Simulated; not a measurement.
# CH4, PBE: a self-consistent calculation at fixed positions

Program: an electronic-structure code (development build), plane waves with its own PAW datasets. The system is an isolated atom, molecule or cluster in a periodic box.

## Input

Lengths are in Å, energies in eV and positions fractional. Keys for the starting density, mixing and convergence are left out.

```yaml
crystal:
  lattice:
    - [9.437539, 0.0, 0.0]
    - [0.0, 9.339887, 0.0]
    - [0.0, 0.0, 9.481575]
  atoms:
    - { symbol: C, position: [0.481637447, 0.463182235, 0.498079992] }
    - { symbol: H, position: [0.416131489, 0.436462164, 0.41419883] }
    - { symbol: H, position: [0.441738622, 0.420482295, 0.58580117] }
    - { symbol: H, position: [0.481351852, 0.579517705, 0.513819282] }
    - { symbol: H, position: [0.583868511, 0.426647735, 0.471900551] }
kpoints:
  mp_grid: { grid: [1, 1, 1], shift: [0.0, 0.0, 0.0] }
magnetization:
  spin_polarized: false
scf:
  occupations: { method: fixed }
  lower_state_search: "off"
hamiltonian:
  pseudopotentials: { kind: paw }
  xc: pbe
basis:
  ecutwfc: 420
```

## Result

- Free energy: -315.4019 eV per cell, -63.0804 eV per atom (its zero depends on the PAW datasets)
- Valence electrons: 8
- k-points at the start of the run: 1
- Spin: not polarised

Electrons near each atom are the smooth valence density's integral over a sphere (radii in Å: C 1.06, H 0.66). The spheres may overlap, only waves up to 11 Å⁻¹ are summed, and the values aren't ionic charges.

| Atom | Electrons |
|---|---|
| C 1 | 4.80 |
| H 2 | 0.94 |
| H 3 | 1.00 |
| H 4 | 0.86 |
| H 5 | 0.92 |

Long-wave Fourier components of the smooth valence density, as its integral over the cell times exp(-iG·r), in electrons:

| h k l | d, Å | Re | Im |
|---|---|---|---|
| 0 0 1 | 9.482 | -7.35 | -0.13 |
| 1 0 0 | 9.438 | -7.28 | -0.89 |
| 0 1 0 | 9.340 | -7.11 | -1.66 |
| 1 0 1 | 6.689 | 6.70 | 0.83 |
| 1 0 -1 | 6.689 | 6.69 | 0.67 |
| 0 1 1 | 6.654 | 6.48 | 1.61 |
| 0 1 -1 | 6.654 | 6.61 | 1.34 |
| 1 1 0 | 6.639 | 6.31 | 2.25 |
| 1 -1 0 | 6.639 | 6.66 | -0.67 |
| 1 1 1 | 5.438 | -5.79 | -2.07 |
| 1 1 -1 | 5.438 | -5.89 | -1.88 |
| 1 -1 1 | 5.438 | -6.15 | 0.55 |
| 1 -1 -1 | 5.438 | -6.06 | 0.69 |
| 0 0 2 | 4.741 | 5.71 | 0.22 |

This state isn't known to be the ground state.
